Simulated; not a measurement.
# GeLiAl, a composed functional: a self-consistent calculation at fixed positions

Program: an electronic-structure code (development build), plane waves with its own PAW datasets. The cell is a slab in vacuum. It was generated, and needn't be a real material.

## Input

Lengths are in Å, energies in eV and positions fractional. Keys for the starting density, mixing and convergence are left out.

```yaml
crystal:
  lattice:
    - [4.120497, 0.0, 0.0]
    - [2.050597, -3.63687, 0.0]
    - [0.0, 0.0, 10.636967]
  atoms:
    - { symbol: Ge, position: [0.652612, 0.677193, 0.163834] }
    - { symbol: Li, position: [0.988805, 0.00221, 0.240877] }
    - { symbol: Al, position: [0.334686, 0.310599, 0.080388] }
kpoints:
  mp_grid: { grid: [5, 5, 1], shift: [0.5, 0.0, 0.0] }
magnetization:
  spin_polarized: false
scf:
  occupations: { method: fermi_dirac }
  lower_state_search: "off"
hamiltonian:
  pseudopotentials: { kind: paw }
  xc: { exchange: { slater: 0.59, rpw86: 0.41 }, correlation: lyp }
basis:
  ecutwfc: 420
```

## Result

- Free energy: -4962.0113 eV per cell, -1654.0038 eV per atom (its zero depends on the PAW datasets)
- Energy extrapolated to zero smearing: -4962.0053 eV per cell
- Valence electrons: 20
- k-points at the start of the run: 13
- Spin: not polarised

Electrons near each atom are the smooth valence density's integral over a sphere (radii in Å: Ge 1.40, Li 1.40, Al 1.40). The spheres may overlap, only waves up to 11 Å⁻¹ are summed, and the values aren't ionic charges.

| Atom | Electrons |
|---|---|
| Ge 1 | 13.08 |
| Li 2 | 2.77 |
| Al 3 | 1.97 |

Long-wave Fourier components of the smooth valence density, as the integral over the cell of the density times exp(-iG·r), in electrons:

| h k l | d, Å | Re | Im |
|---|---|---|---|
| 0 0 1 | 10.637 | 9.48 | -15.7 |
| 0 0 2 | 5.319 | -7.28 | -12.7 |
| 0 1 0 | 3.637 | -3.11 | 8.87 |
| 1 0 0 | 3.589 | -4.61 | 8.18 |
| 1 1 0 | 3.581 | -3.70 | -8.62 |
| 0 0 3 | 3.546 | -11.1 | 0.53 |
| 0 1 1 | 3.441 | 5.19 | 6.46 |
| 0 1 -1 | 3.441 | -10.1 | 2.08 |
| 1 0 1 | 3.401 | 3.85 | 7.30 |
| 1 0 -1 | 3.401 | -10.3 | 0.48 |
| 1 1 1 | 3.394 | -10.2 | -1.61 |
| 1 1 -1 | 3.394 | 4.59 | -6.84 |
| 0 1 2 | 3.002 | 7.38 | -0.55 |
| 0 1 -2 | 3.002 | -7.14 | -7.90 |

This state isn't known to be the ground state.
